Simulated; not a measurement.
# ZnO4H4, BLYP: a self-consistent calculation at fixed positions

Program: an electronic-structure code (development build), plane waves with its own PAW datasets. The system is an isolated atom, molecule or cluster in a periodic box.

## Input

Lengths are in Å, energies in eV and positions fractional. Keys for the starting density, mixing and convergence are left out.

```yaml
crystal:
  lattice:
    - [13.235413, 0.0, 0.0]
    - [0.0, 13.235413, 0.0]
    - [0.0, 0.0, 13.235413]
  atoms:
    - { symbol: Zn, position: [0.5, 0.5, 0.5] }
    - { symbol: O, position: [0.631879919, 0.5, 0.5] }
    - { symbol: H, position: [0.662857419, 0.5, 0.566488292] }
    - { symbol: O, position: [0.5, 0.631879919, 0.5] }
    - { symbol: H, position: [0.5, 0.662857419, 0.566488292] }
    - { symbol: O, position: [0.368120081, 0.5, 0.5] }
    - { symbol: H, position: [0.337142581, 0.5, 0.566488292] }
    - { symbol: O, position: [0.5, 0.368120081, 0.5] }
    - { symbol: H, position: [0.5, 0.337142581, 0.566488292] }
kpoints:
  mp_grid: { grid: [1, 1, 1], shift: [0.0, 0.0, 0.0] }
magnetization:
  spin_polarized: false
scf:
  occupations: { method: cold, width: 0.0638 }
  lower_state_search: "off"
hamiltonian:
  pseudopotentials: { kind: paw }
  xc: blyp
basis:
  ecutwfc: 420
```

## Result

- Free energy: -5663.1035 eV per cell, -629.2337 eV per atom (its zero depends on the PAW datasets)
- Energy extrapolated to zero smearing: -5663.1035 eV per cell
- Valence electrons: 40
- k-points at the start of the run: 1
- Spin: not polarised

Electrons near each atom are the smooth valence density's integral over a sphere (radii in Å: Zn 1.40, O 0.95, H 0.66). The spheres may overlap, only waves up to 11 Å⁻¹ are summed, and the values aren't ionic charges.

| Atom | Electrons |
|---|---|
| Zn 1 | 13.42 |
| O 2 | 5.79 |
| H 3 | 1.04 |
| O 4 | 5.79 |
| H 5 | 1.04 |
| O 6 | 5.79 |
| H 7 | 1.04 |
| O 8 | 5.79 |
| H 9 | 1.04 |

Long-wave Fourier components of the smooth valence density, as its integral over the cell times exp(-iG·r), in electrons:

| h k l | d, Å | Re | Im |
|---|---|---|---|
| 0 0 1 | 13.235 | -39.0 | 1.15 |
| 0 1 0 | 13.235 | -34.4 | 0.00 |
| 1 0 0 | 13.235 | -34.4 | 0.00 |
| 0 1 1 | 9.359 | 33.6 | -0.89 |
| 0 1 -1 | 9.359 | 33.6 | 0.89 |
| 1 0 1 | 9.359 | 33.6 | -0.89 |
| 1 0 -1 | 9.359 | 33.6 | 0.89 |
| 1 1 0 | 9.359 | 29.0 | 0.00 |
| 1 -1 0 | 9.359 | 29.0 | 0.00 |
| 1 1 1 | 7.641 | -28.3 | 0.64 |
| 1 1 -1 | 7.641 | -28.3 | -0.64 |
| 1 -1 1 | 7.641 | -28.3 | 0.64 |
| 1 -1 -1 | 7.641 | -28.3 | -0.64 |
| 0 0 2 | 6.618 | 36.2 | -1.99 |

This state isn't known to be the ground state.
